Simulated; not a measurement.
# NBa2H, PBE: a self-consistent calculation at fixed positions

Program: an electronic-structure code (development build), plane waves with its own PAW datasets. The cell is strained, with displaced atoms. It was generated, and needn't be a real material.

## Input

Lengths are in Å, energies in eV and positions fractional. Keys for the starting density, mixing and convergence are left out.

```yaml
crystal:
  lattice:
    - [4.126954, 0.12758, 0.072561]
    - [-1.95299, 3.477742, 0.021423]
    - [0.049458, -2.247965, 6.947369]
  atoms:
    - { symbol: "N", position: [0.476848, 0.973147, 0.482569] }
    - { symbol: Ba, position: [0.249784, 0.456398, 0.688893] }
    - { symbol: Ba, position: [0.685888, 0.486788, 0.267981] }
    - { symbol: H, position: [0.061132, 0.029203, 0.043869] }
kpoints:
  mp_grid: { grid: [5, 5, 3], shift: [0.5, 0.0, 0.5] }
magnetization:
  spin_polarized: false
scf:
  occupations: { method: gaussian, width: 0.0859 }
  lower_state_search: "off"
hamiltonian:
  pseudopotentials: { kind: paw }
  xc: pbe
basis:
  ecutwfc: 420
```

## Result

- Free energy: -12300.7539 eV per cell, -3075.1885 eV per atom (its zero depends on the PAW datasets)
- Energy extrapolated to zero smearing: -12300.7539 eV per cell
- Valence electrons: 26
- k-points at the start of the run: 38
- Spin: not polarised

Electrons near each atom are the smooth valence density's integral over a sphere (radii in Å: N 1.02, Ba 1.40, H 0.66). The spheres may overlap, only waves up to 11 Å⁻¹ are summed, and the values aren't ionic charges.

| Atom | Electrons |
|---|---|
| N 1 | 4.65 |
| Ba 2 | 7.43 |
| Ba 3 | 7.43 |
| H 4 | 0.60 |

Long-wave Fourier components of the smooth valence density, as its integral over the cell times exp(-iG·r), in electrons:

| h k l | d, Å | Re | Im |
|---|---|---|---|
| 0 0 1 | 6.980 | -7.81 | -1.38 |
| 1 0 0 | 3.632 | -5.02 | -1.32 |
| 0 0 2 | 3.490 | -2.78 | -1.71 |
| 0 1 -1 | 3.468 | -1.78 | -0.12 |
| 1 -1 0 | 3.414 | -0.63 | -0.06 |
| 1 0 -1 | 3.405 | -2.82 | -0.49 |
| 0 1 0 | 3.381 | -3.48 | -1.00 |
| 1 -1 1 | 3.305 | -3.40 | -1.37 |
| 1 0 1 | 3.065 | 11.1 | 2.78 |
| 0 1 -2 | 2.889 | 10.2 | -0.42 |
| 1 -1 -1 | 2.874 | 9.67 | -1.00 |
| 0 1 1 | 2.744 | -0.61 | -0.61 |
| 1 0 -2 | 2.694 | 1.07 | 0.09 |
| 1 -1 2 | 2.689 | -1.53 | -0.78 |

This state isn't known to be the ground state.
